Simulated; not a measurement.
# C4N8Hg4, a composed functional: a self-consistent calculation at fixed positions

Program: an electronic-structure code (development build), plane waves with its own PAW datasets. The cell is a slab in vacuum. It was generated, and needn't be a real material.

## Input

Lengths are in Å, energies in eV and positions fractional. Keys for the starting density, mixing and convergence are left out.

```yaml
crystal:
  lattice:
    - [5.70459, 0.0, 0.0]
    - [-2.83106, 6.645241, 0.0]
    - [0.0, 0.0, 14.623217]
  atoms:
    - { symbol: C, position: [0.447861, 0.254195, 0.419528] }
    - { symbol: C, position: [0.565955, 0.274956, 0.180752] }
    - { symbol: C, position: [0.575856, 0.783922, 0.305976] }
    - { symbol: C, position: [0.436711, 0.730088, 0.064613] }
    - { symbol: "N", position: [0.202166, 0.235435, 0.428631] }
    - { symbol: "N", position: [0.825594, 0.292491, 0.178506] }
    - { symbol: "N", position: [0.823495, 0.795389, 0.304904] }
    - { symbol: "N", position: [0.184452, 0.720699, 0.059157] }
    - { symbol: "N", position: [0.667196, 0.314646, 0.424113] }
    - { symbol: "N", position: [0.350811, 0.206041, 0.179271] }
    - { symbol: "N", position: [0.35128, 0.71013, 0.304839] }
    - { symbol: "N", position: [0.656527, 0.796737, 0.062696] }
    - { symbol: Hg, position: [0.002842, 0.774188, 0.427906] }
    - { symbol: Hg, position: [0.009361, 0.747481, 0.182978] }
    - { symbol: Hg, position: [0.005816, 0.249563, 0.29971] }
    - { symbol: Hg, position: [0.999664, 0.255135, 0.053879] }
kpoints:
  mp_grid: { grid: [4, 3, 1], shift: [0.0, 0.5, 0.0] }
magnetization:
  spin_polarized: false
scf:
  occupations: { method: fermi_dirac }
  lower_state_search: "off"
hamiltonian:
  pseudopotentials: { kind: paw }
  xc: { exchange: rpw86, correlation: pbe }
basis:
  ecutwfc: 420
```

## Result

- Free energy: -59691.9505 eV per cell, -3730.7469 eV per atom (its zero depends on the PAW datasets)
- Energy extrapolated to zero smearing: -59691.8659 eV per cell
- Valence electrons: 136
- k-points at the start of the run: 7
- Spin: not polarised

Electrons near each atom are the smooth valence density's integral over a sphere (radii in Å: C 1.06, N 1.02, Hg 1.40). The spheres may overlap, only waves up to 11 Å⁻¹ are summed, and the values aren't ionic charges.

| Atom | Electrons |
|---|---|
| C 1 | 5.11 |
| C 2 | 5.03 |
| C 3 | 4.95 |
| C 4 | 4.98 |
| N 5 | 4.89 |
| N 6 | 4.97 |
| N 7 | 5.06 |
| N 8 | 4.84 |
| N 9 | 5.30 |
| N 10 | 5.38 |
| N 11 | 5.25 |
| N 12 | 5.30 |
| Hg 13 | 18.41 |
| Hg 14 | 18.51 |
| Hg 15 | 18.48 |
| Hg 16 | 18.40 |

Long-wave Fourier components of the smooth valence density, as the integral over the cell of the density times exp(-iG·r), in electrons:

| h k l | d, Å | Re | Im |
|---|---|---|---|
| 0 0 1 | 14.623 | 4.56 | -88.2 |
| 0 0 2 | 7.312 | -2.74 | -0.34 |
| 0 1 0 | 6.645 | 0.81 | -0.15 |
| 0 1 1 | 6.050 | -1.55 | -6.85 |
| 0 1 -1 | 6.050 | -2.72 | -5.89 |
| 1 0 0 | 5.248 | 52.7 | -1.32 |
| 1 -1 0 | 5.236 | 1.45 | 0.13 |
| 1 0 1 | 4.940 | 2.67 | -33.7 |
| 1 0 -1 | 4.940 | 1.76 | 33.7 |
| 1 -1 1 | 4.929 | -10.8 | 23.1 |
| 1 -1 -1 | 4.929 | -8.35 | 24.5 |
| 0 1 2 | 4.918 | 0.06 | 1.64 |
| 0 1 -2 | 4.918 | 0.25 | -2.51 |
| 0 0 3 | 4.874 | 4.38 | -29.0 |

This state isn't known to be the ground state.
